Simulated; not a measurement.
# Pb4O2F2Cl2, a composed functional: a self-consistent calculation at fixed positions

Program: an electronic-structure code (development build), plane waves with its own PAW datasets. The cell is a slab in vacuum. It was generated, and needn't be a real material.

## Input

Lengths are in Å, energies in eV and positions fractional. Keys for the starting density, mixing and convergence are left out.

```yaml
crystal:
  lattice:
    - [12.32248, 0.0, 0.0]
    - [-0.030209, 5.59931, 0.0]
    - [0.0, 0.0, 18.74702214]
  atoms:
    - { symbol: Pb, position: [0.525937, 0.761232, 0.47053568] }
    - { symbol: Pb, position: [0.008453, 0.236278, 0.45527927] }
    - { symbol: Pb, position: [0.237415, 0.771631, 0.46737143] }
    - { symbol: Pb, position: [0.723299, 0.247273, 0.46433307] }
    - { symbol: O, position: [0.604156, 0.993654, 0.54204788] }
    - { symbol: O, position: [0.13159, 0.986794, 0.53890462] }
    - { symbol: F, position: [0.629429, 0.479242, 0.54659466] }
    - { symbol: F, position: [0.115744, 0.507581, 0.54175084] }
    - { symbol: Cl, position: [0.883428, 0.788168, 0.46875837] }
    - { symbol: Cl, position: [0.380267, 0.233787, 0.45340534] }
kpoints:
  mp_grid: { grid: [2, 3, 1], shift: [0.0, 0.0, 0.0] }
magnetization:
  spin_polarized: false
scf:
  occupations: { method: fermi_dirac }
  lower_state_search: "off"
hamiltonian:
  pseudopotentials: { kind: paw }
  xc: { exchange: { rpbe: 0.48, rpw86: 0.52 }, correlation: pbe }
efield:
  axis: 3
  dipole_correction: true
basis:
  ecutwfc: 420
```

## Result

- Free energy: -52774.6234 eV per cell, -5277.4623 eV per atom (its zero depends on the PAW datasets)
- Energy extrapolated to zero smearing: -52774.5662 eV per cell
- Valence electrons: 96
- k-points at the start of the run: 4
- Spin: not polarised

Electrons near each atom are the smooth valence density's integral over a sphere (radii in Å: Pb 1.40, O 0.95, F 0.96, Cl 1.28). The spheres may overlap, only waves up to 11 Å⁻¹ are summed, and the values aren't ionic charges.

| Atom | Electrons |
|---|---|
| Pb 1 | 11.91 |
| Pb 2 | 11.71 |
| Pb 3 | 11.80 |
| Pb 4 | 11.75 |
| O 5 | 5.44 |
| O 6 | 5.36 |
| F 7 | 6.61 |
| F 8 | 6.57 |
| Cl 9 | 6.12 |
| Cl 10 | 6.13 |

Long-wave Fourier components of the smooth valence density, as its integral over the cell times exp(-iG·r), in electrons:

| h k l | d, Å | Re | Im |
|---|---|---|---|
| 0 0 1 | 18.747 | -91.7 | -8.28 |
| 1 0 0 | 12.322 | -1.27 | 0.78 |
| 1 0 1 | 10.297 | 1.07 | -1.50 |
| 1 0 -1 | 10.297 | 1.53 | -0.05 |
| 0 0 2 | 9.373 | 79.6 | 15.0 |
| 1 0 2 | 7.460 | -1.04 | 2.00 |
| 1 0 -2 | 7.460 | -1.71 | -0.55 |
| 0 0 3 | 6.249 | -62.2 | -19.0 |
| 2 0 0 | 6.161 | 2.63 | -23.1 |
| 2 0 1 | 5.853 | 5.11 | 21.9 |
| 2 0 -1 | 5.853 | -9.89 | 22.5 |
| 0 1 0 | 5.599 | 3.48 | -0.09 |
| 1 0 3 | 5.573 | 1.23 | -2.13 |
| 1 0 -3 | 5.573 | 1.74 | 0.89 |

This state isn't known to be the ground state.
